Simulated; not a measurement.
# K3Rh2O8, a composed functional: a self-consistent calculation at fixed positions

Program: an electronic-structure code (development build), plane waves with its own PAW datasets. The cell is a known structure type with other elements put in, at an estimated volume. It was generated, and needn't be a real material.

## Input

Lengths are in Å, energies in eV and positions fractional. Keys for the starting density, mixing and convergence are left out.

```yaml
crystal:
  lattice:
    - [2.145181, -2.289184, -4.919903]
    - [0.0, 3.137218, -4.919903]
    - [5.79067, 2.289184, 4.919903]
  atoms:
    - { symbol: K, position: [0.0, 0.0, 0.0] }
    - { symbol: K, position: [0.20525, 0.20525, 0.61575] }
    - { symbol: K, position: [0.79475, 0.79475, 0.38425] }
    - { symbol: Rh, position: [0.40758, 0.40758, 0.22274] }
    - { symbol: Rh, position: [0.59242, 0.59242, 0.77726] }
    - { symbol: O, position: [0.3278, 0.3278, 0.9834] }
    - { symbol: O, position: [0.6722, 0.6722, 0.0166] }
    - { symbol: O, position: [0.2735, 0.2735, 0.3036] }
    - { symbol: O, position: [0.7566, 0.2735, 0.3036] }
    - { symbol: O, position: [0.2735, 0.7566, 0.3036] }
    - { symbol: O, position: [0.7265, 0.7265, 0.6964] }
    - { symbol: O, position: [0.7265, 0.2434, 0.6964] }
    - { symbol: O, position: [0.2434, 0.7265, 0.6964] }
kpoints:
  mp_grid: { grid: [4, 4, 3], shift: [0.5, 0.5, 0.5] }
magnetization:
  spin_polarized: false
scf:
  occupations: { method: cold, width: 0.0121 }
  lower_state_search: "off"
hamiltonian:
  pseudopotentials: { kind: paw }
  xc: { exchange: r2scan, correlation: pbe }
basis:
  ecutwfc: 500
```

## Result

- Free energy: -21996.3465 eV per cell, -1692.0267 eV per atom (its zero depends on the PAW datasets)
- Energy extrapolated to zero smearing: -21996.3465 eV per cell
- Valence electrons: 109
- k-points at the start of the run: 16
- Spin: not polarised

Electrons near each atom are the smooth valence density's integral over a sphere (radii in Å: K 1.40, Rh 1.40, O 0.95). The spheres may overlap, only waves up to 11 Å⁻¹ are summed, and the values aren't ionic charges.

| Atom | Electrons |
|---|---|
| K 1 | 7.84 |
| K 2 | 7.84 |
| K 3 | 7.84 |
| Rh 4 | 18.25 |
| Rh 5 | 18.25 |
| O 6 | 5.70 |
| O 7 | 5.70 |
| O 8 | 5.70 |
| O 9 | 5.70 |
| O 10 | 5.70 |
| O 11 | 5.70 |
| O 12 | 5.70 |
| O 13 | 5.70 |

Long-wave Fourier components of the smooth valence density, as its integral over the cell times exp(-iG·r), in electrons:

| h k l | d, Å | Re | Im |
|---|---|---|---|
| 0 0 1 | 7.185 | 1.33 | 0.00 |
| 1 0 0 | 4.920 | -19.9 | 0.00 |
| 1 1 -1 | 4.920 | -19.9 | 0.00 |
| 0 1 0 | 4.920 | -19.9 | 0.00 |
| 1 0 -1 | 4.575 | 10.8 | 0.00 |
| 1 1 0 | 4.575 | 10.8 | 0.00 |
| 0 1 -1 | 4.575 | 10.8 | 0.00 |
| 0 1 1 | 3.686 | -17.3 | 0.00 |
| 1 1 -2 | 3.686 | -17.3 | 0.00 |
| 1 0 1 | 3.686 | -17.3 | 0.00 |
| 0 0 2 | 3.593 | -28.4 | 0.00 |
| 1 0 -2 | 3.280 | 27.7 | 0.00 |
| 0 1 -2 | 3.280 | 27.7 | 0.00 |
| 1 1 1 | 3.280 | 27.7 | 0.00 |

This state isn't known to be the ground state.
